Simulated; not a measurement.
# Ga3Mg3Ce3, PBE: a self-consistent calculation at fixed positions

Program: an electronic-structure code (development build), plane waves with its own PAW datasets. The cell is strained, with displaced atoms. It was generated, and needn't be a real material.

## Input

Lengths are in Å, energies in eV and positions fractional. Keys for the starting density, mixing and convergence are left out.

```yaml
crystal:
  lattice:
    - [3.86045, 6.589024, -0.028508]
    - [-3.874965, 6.597404, -0.024814]
    - [-0.002232, -0.018602, 4.637943]
  atoms:
    - { symbol: Ga, position: [0.993826, 0.997218, 0.033889] }
    - { symbol: Ga, position: [0.356437, 0.315931, 0.516635] }
    - { symbol: Ga, position: [0.66572, 0.66462, 0.501062] }
    - { symbol: Mg, position: [0.760475, 0.252605, 0.462589] }
    - { symbol: Mg, position: [0.230425, 0.003853, 0.535739] }
    - { symbol: Mg, position: [0.994861, 0.763139, 0.462496] }
    - { symbol: Ce, position: [0.391585, 0.583233, 0.985485] }
    - { symbol: Ce, position: [0.585212, 0.003534, 0.013752] }
    - { symbol: Ce, position: [0.998928, 0.424567, 0.003527] }
kpoints:
  mp_grid: { grid: [3, 3, 4], shift: [0.5, 0.0, 0.0] }
magnetization:
  spin_polarized: false
scf:
  occupations: { method: fermi_dirac }
  lower_state_search: "off"
hamiltonian:
  pseudopotentials: { kind: paw }
  xc: pbe
basis:
  ecutwfc: 420
```

## Result

- Free energy: -36850.1870 eV per cell, -4094.4652 eV per atom (its zero depends on the PAW datasets)
- Energy extrapolated to zero smearing: -36849.7601 eV per cell
- Valence electrons: 105
- k-points at the start of the run: 19
- Spin: not polarised

Electrons near each atom are the smooth valence density's integral over a sphere (radii in Å: Ga 1.40, Mg 1.40, Ce 1.40). The spheres may overlap, only waves up to 11 Å⁻¹ are summed, and the values aren't ionic charges.

| Atom | Electrons |
|---|---|
| Ga 1 | 12.01 |
| Ga 2 | 11.99 |
| Ga 3 | 11.94 |
| Mg 4 | 8.91 |
| Mg 5 | 8.88 |
| Mg 6 | 8.94 |
| Ce 7 | 9.26 |
| Ce 8 | 9.28 |
| Ce 9 | 9.25 |

Long-wave Fourier components of the smooth valence density, as its integral over the cell times exp(-iG·r), in electrons:

| h k l | d, Å | Re | Im |
|---|---|---|---|
| 0 1 0 | 6.678 | 3.41 | -0.51 |
| 1 0 0 | 6.666 | 3.13 | 0.66 |
| 1 1 0 | 6.593 | 3.76 | 2.22 |
| 0 0 1 | 4.638 | -12.6 | -3.30 |
| 1 -1 0 | 3.868 | 15.8 | -5.53 |
| 1 2 0 | 3.825 | 15.3 | -1.71 |
| 2 1 0 | 3.818 | 17.4 | -0.21 |
| 1 0 -1 | 3.816 | 3.31 | 3.31 |
| 0 1 -1 | 3.815 | 5.79 | 2.98 |
| 1 1 -1 | 3.808 | 3.48 | 5.86 |
| 0 1 1 | 3.804 | 7.08 | -0.92 |
| 1 0 1 | 3.798 | 13.6 | -6.16 |
| 1 1 1 | 3.779 | 9.05 | -0.72 |
| 0 2 0 | 3.339 | 2.22 | -0.44 |

This state isn't known to be the ground state.
